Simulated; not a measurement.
# Si7Li4Ca4, RPBE: a self-consistent calculation at fixed positions

Program: an electronic-structure code (development build), plane waves with its own PAW datasets. The cell is a crystal's, with a point defect. It was generated, and needn't be a real material.

## Input

Lengths are in Å, energies in eV and positions fractional. Keys for the starting density, mixing and convergence are left out.

```yaml
crystal:
  lattice:
    - [7.72041, -0.047995, 0.068419]
    - [-0.022855, 3.747653, 0.028902]
    - [0.091654, 0.081306, 10.69973]
  atoms:
    - { symbol: Si, position: [0.267195, 0.747503, 0.929917] }
    - { symbol: Si, position: [0.727034, 0.245479, 0.07361] }
    - { symbol: Si, position: [0.767614, 0.743593, 0.571049] }
    - { symbol: Li, position: [0.996131, 0.255551, 0.615348] }
    - { symbol: Li, position: [0.502164, 0.745236, 0.114479] }
    - { symbol: Li, position: [0.500085, 0.266081, 0.887661] }
    - { symbol: Li, position: [0.005782, 0.75943, 0.387105] }
    - { symbol: Si, position: [0.663613, 0.24876, 0.674013] }
    - { symbol: Si, position: [0.834902, 0.750242, 0.172248] }
    - { symbol: Si, position: [0.162327, 0.241609, 0.828857] }
    - { symbol: Si, position: [0.331571, 0.751572, 0.326524] }
    - { symbol: Ca, position: [0.133779, 0.255309, 0.133366] }
    - { symbol: Ca, position: [0.36188, 0.767796, 0.635969] }
    - { symbol: Ca, position: [0.639964, 0.244093, 0.361145] }
    - { symbol: Ca, position: [0.868075, 0.745116, 0.861654] }
kpoints:
  mp_grid: { grid: [3, 5, 2], shift: [0.5, 0.0, 0.0] }
magnetization:
  spin_polarized: false
scf:
  occupations: { method: fermi_dirac }
  lower_state_search: "off"
hamiltonian:
  pseudopotentials: { kind: paw }
  xc: rpbe
basis:
  ecutwfc: 420
```

## Result

- Free energy: -12583.2764 eV per cell, -838.8851 eV per atom (its zero depends on the PAW datasets)
- Energy extrapolated to zero smearing: -12583.1832 eV per cell
- Valence electrons: 80
- k-points at the start of the run: 16
- Spin: not polarised

Electrons near each atom are the smooth valence density's integral over a sphere (radii in Å: Si 1.40, Li 1.40, Ca 1.40). The spheres may overlap, only waves up to 11 Å⁻¹ are summed, and the values aren't ionic charges.

| Atom | Electrons |
|---|---|
| Si 1 | 3.48 |
| Si 2 | 3.47 |
| Si 3 | 3.48 |
| Li 4 | 2.78 |
| Li 5 | 2.89 |
| Li 6 | 2.86 |
| Li 7 | 2.71 |
| Si 8 | 3.49 |
| Si 9 | 3.49 |
| Si 10 | 3.49 |
| Si 11 | 3.00 |
| Ca 12 | 8.47 |
| Ca 13 | 8.42 |
| Ca 14 | 8.46 |
| Ca 15 | 8.48 |

Long-wave Fourier components of the smooth valence density, as its integral over the cell times exp(-iG·r), in electrons:

| h k l | d, Å | Re | Im |
|---|---|---|---|
| 0 0 1 | 10.697 | 3.55 | 1.55 |
| 1 0 0 | 7.719 | 0.07 | 3.27 |
| 1 0 1 | 6.312 | 10.2 | -2.39 |
| 1 0 -1 | 6.208 | 7.10 | -3.30 |
| 0 0 2 | 5.349 | -4.40 | -2.25 |
| 1 0 2 | 4.433 | -9.76 | 0.83 |
| 1 0 -2 | 4.361 | 9.61 | 0.77 |
| 2 0 0 | 3.860 | -4.22 | 0.10 |
| 0 1 0 | 3.747 | 0.42 | 1.95 |
| 2 0 1 | 3.651 | -15.7 | -0.93 |
| 2 0 -1 | 3.610 | 14.3 | -0.39 |
| 0 0 3 | 3.566 | 0.50 | 1.27 |
| 0 1 1 | 3.554 | -10.9 | -1.70 |
| 0 1 -1 | 3.519 | 8.81 | -2.00 |

This state isn't known to be the ground state.
